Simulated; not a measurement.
# Rh2BaP2, r2SCAN: a self-consistent calculation at fixed positions

Program: an electronic-structure code (development build), plane waves with its own PAW datasets. The cell is a known structure type with other elements put in, at an estimated volume. It was generated, and needn't be a real material.

## Input

Lengths are in Å, energies in eV and positions fractional. Keys for the starting density, mixing and convergence are left out.

```yaml
crystal:
  lattice:
    - [0.0, 3.86556399, 0.0]
    - [3.86556399, 0.0, 0.0]
    - [1.932782, 1.932782, -6.26241418]
  atoms:
    - { symbol: Rh, position: [0.75, 0.25, 0.5] }
    - { symbol: Rh, position: [0.25, 0.75, 0.5] }
    - { symbol: Ba, position: [0.0, 0.0, 0.0] }
    - { symbol: P, position: [0.3456, 0.3456, 0.3088] }
    - { symbol: P, position: [0.6544, 0.6544, 0.6912] }
kpoints:
  mp_grid: { grid: [5, 5, 3], shift: [0.5, 0.5, 0.5] }
magnetization:
  spin_polarized: false
scf:
  occupations: { method: fermi_dirac }
  lower_state_search: "off"
hamiltonian:
  pseudopotentials: { kind: paw }
  xc: r2scan
basis:
  ecutwfc: 500
```

## Result

- Free energy: -20318.6291 eV per cell, -4063.7258 eV per atom (its zero depends on the PAW datasets)
- Energy extrapolated to zero smearing: -20318.5761 eV per cell
- Valence electrons: 54
- k-points at the start of the run: 24
- Spin: not polarised

Electrons near each atom are the smooth valence density's integral over a sphere (radii in Å: Rh 1.40, Ba 1.40, P 1.39). The spheres may overlap, only waves up to 11 Å⁻¹ are summed, and the values aren't ionic charges.

| Atom | Electrons |
|---|---|
| Rh 1 | 16.89 |
| Rh 2 | 16.89 |
| Ba 3 | 7.41 |
| P 4 | 5.29 |
| P 5 | 5.29 |

Long-wave Fourier components of the smooth valence density, as its integral over the cell times exp(-iG·r), in electrons:

| h k l | d, Å | Re | Im |
|---|---|---|---|
| 0 0 1 | 6.262 | -25.7 | 0.00 |
| 0 1 0 | 3.694 | 1.76 | 0.00 |
| 0 1 1 | 3.694 | 1.76 | 0.00 |
| 1 0 0 | 3.694 | 1.76 | 0.00 |
| 1 0 1 | 3.694 | 1.76 | 0.00 |
| 0 0 2 | 3.131 | 22.8 | 0.00 |
| 0 1 2 | 2.836 | 6.00 | 0.00 |
| 0 1 -1 | 2.836 | 6.00 | 0.00 |
| 1 0 2 | 2.836 | 6.00 | 0.00 |
| 1 0 -1 | 2.836 | 6.00 | 0.00 |
| 1 1 1 | 2.733 | -14.1 | 0.00 |
| 1 -1 0 | 2.733 | -14.1 | 0.00 |
| 1 1 0 | 2.505 | 19.6 | 0.00 |
| 1 1 2 | 2.505 | 19.6 | 0.00 |

This state isn't known to be the ground state.
